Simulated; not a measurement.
# Sr2CuO4, r2SCAN: a self-consistent calculation at fixed positions

Program: an electronic-structure code (development build), plane waves with its own PAW datasets. The cell is a known structure type with other elements put in, at an estimated volume. It was generated, and needn't be a real material.

## Input

Lengths are in Å, energies in eV and positions fractional. Keys for the starting density, mixing and convergence are left out.

```yaml
crystal:
  lattice:
    - [0.0, 3.84793202, 0.0]
    - [3.84793202, 0.0, 0.0]
    - [1.92396551, 1.92396551, -6.24149606]
  atoms:
    - { symbol: Sr, position: [0.355, 0.355, 0.29] }
    - { symbol: Sr, position: [0.645, 0.645, 0.71] }
    - { symbol: Cu, position: [0.0, 0.0, 0.0] }
    - { symbol: O, position: [0.5, 0.0, 0.0] }
    - { symbol: O, position: [0.0, 0.5, 0.0] }
    - { symbol: O, position: [0.152, 0.152, 0.696] }
    - { symbol: O, position: [0.848, 0.848, 0.304] }
kpoints:
  mp_grid: { grid: [5, 5, 3], shift: [0.5, 0.5, 0.5] }
magnetization:
  spin_polarized: true
scf:
  occupations: { method: methfessel_paxton, width: 0.0263 }
hamiltonian:
  pseudopotentials: { kind: paw }
  xc: r2scan
basis:
  ecutwfc: 500
```

## Result

- Free energy: -16019.4049 eV per cell, -2288.4864 eV per atom (its zero depends on the PAW datasets)
- Energy extrapolated to zero smearing: -16019.4047 eV per cell
- Valence electrons: 63
- k-points at the start of the run: 24
- Spin: collinear
- Total spin moment of the cell: about 0.3 μB

Electrons near each atom are the smooth valence density's integral over a sphere (radii in Å: Sr 1.40, Cu 1.40, O 0.95). The spheres may overlap, only waves up to 11 Å⁻¹ are summed, and the values aren't ionic charges. The spin moments are the program's own, from other spheres that don't overlap.

| Atom | Electrons | Spin moment, μB |
|---|---|---|
| Sr 1 | 8.09 | 0.00 |
| Sr 2 | 8.09 | 0.00 |
| Cu 3 | 19.78 | 0.04 |
| O 4 | 5.67 | 0.10 |
| O 5 | 5.67 | 0.10 |
| O 6 | 5.63 | 0.02 |
| O 7 | 5.63 | 0.02 |

Long-wave Fourier components of the smooth valence density, as its integral over the cell times exp(-iG·r), in electrons:

| h k l | d, Å | Re | Im |
|---|---|---|---|
| 0 0 1 | 6.242 | 21.2 | 0.00 |
| 0 1 0 | 3.677 | 14.2 | 0.00 |
| 0 1 1 | 3.677 | 14.2 | 0.00 |
| 1 0 0 | 3.677 | 14.2 | 0.00 |
| 1 0 1 | 3.677 | 14.2 | 0.00 |
| 0 0 2 | 3.121 | 7.82 | 0.00 |
| 0 1 2 | 2.825 | 13.4 | 0.00 |
| 0 1 -1 | 2.825 | 13.4 | 0.00 |
| 1 0 2 | 2.825 | 13.4 | 0.00 |
| 1 0 -1 | 2.825 | 13.4 | 0.00 |
| 1 1 1 | 2.721 | 21.9 | 0.00 |
| 1 -1 0 | 2.721 | 21.9 | 0.00 |
| 1 1 0 | 2.494 | 0.74 | 0.00 |
| 1 1 2 | 2.494 | 0.74 | 0.00 |

This state isn't known to be the ground state.
